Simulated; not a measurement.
# Sb2Ca4, r2SCAN: a self-consistent calculation at fixed positions

Program: an electronic-structure code (development build), plane waves with its own PAW datasets. The cell is strained, with displaced atoms. It was generated, and needn't be a real material.

## Input

Lengths are in Å, energies in eV and positions fractional. Keys for the starting density, mixing and convergence are left out.

```yaml
crystal:
  lattice:
    - [0.067484, 4.531623, -0.151879]
    - [4.666485, 0.067484, 0.090765]
    - [2.208388, 2.564937, -8.317148]
  atoms:
    - { symbol: Sb, position: [0.075275, 0.096974, 0.773515] }
    - { symbol: Ca, position: [0.626793, 0.595785, 0.690993] }
    - { symbol: Ca, position: [0.356562, 0.362131, 0.343928] }
    - { symbol: Ca, position: [0.519213, 0.044996, 0.974014] }
    - { symbol: Ca, position: [0.021102, 0.417153, 0.981698] }
    - { symbol: Sb, position: [0.840057, 0.931742, 0.286001] }
kpoints:
  mp_grid: { grid: [4, 4, 2], shift: [0.5, 0.0, 0.0] }
magnetization:
  spin_polarized: false
scf:
  occupations: { method: fermi_dirac, width: 0.142 }
  lower_state_search: "off"
hamiltonian:
  pseudopotentials: { kind: paw }
  xc: r2scan
basis:
  ecutwfc: 500
```

## Result

- Free energy: -20287.9648 eV per cell, -3381.3275 eV per atom (its zero depends on the PAW datasets)
- Energy extrapolated to zero smearing: -20287.9173 eV per cell
- Valence electrons: 70
- k-points at the start of the run: 16
- Spin: not polarised

Electrons near each atom are the smooth valence density's integral over a sphere (radii in Å: Sb 1.40, Ca 1.40). The spheres may overlap, only waves up to 11 Å⁻¹ are summed, and the values aren't ionic charges.

| Atom | Electrons |
|---|---|
| Sb 1 | 13.50 |
| Ca 2 | 8.43 |
| Ca 3 | 8.36 |
| Ca 4 | 8.73 |
| Ca 5 | 8.74 |
| Sb 6 | 13.25 |

Long-wave Fourier components of the smooth valence density, as its integral over the cell times exp(-iG·r), in electrons:

| h k l | d, Å | Re | Im |
|---|---|---|---|
| 0 0 1 | 8.268 | 8.63 | 3.57 |
| 0 1 0 | 4.535 | 10.2 | -9.03 |
| 0 1 1 | 4.441 | 7.91 | -8.31 |
| 1 0 1 | 4.438 | 9.63 | 1.03 |
| 1 0 0 | 4.291 | 6.78 | 3.93 |
| 0 0 2 | 4.134 | -15.1 | 13.9 |
| 0 1 -1 | 3.632 | 0.41 | -3.52 |
| 1 0 2 | 3.616 | -3.77 | -1.07 |
| 0 1 2 | 3.491 | -2.53 | 3.09 |
| 1 0 -1 | 3.388 | -0.73 | -3.92 |
| 1 1 1 | 3.298 | 17.8 | -0.88 |
| 1 -1 0 | 3.197 | 18.4 | 8.14 |
| 1 1 2 | 3.085 | -26.3 | -1.14 |
| 1 -1 1 | 3.059 | -10.9 | 2.57 |

This state isn't known to be the ground state.
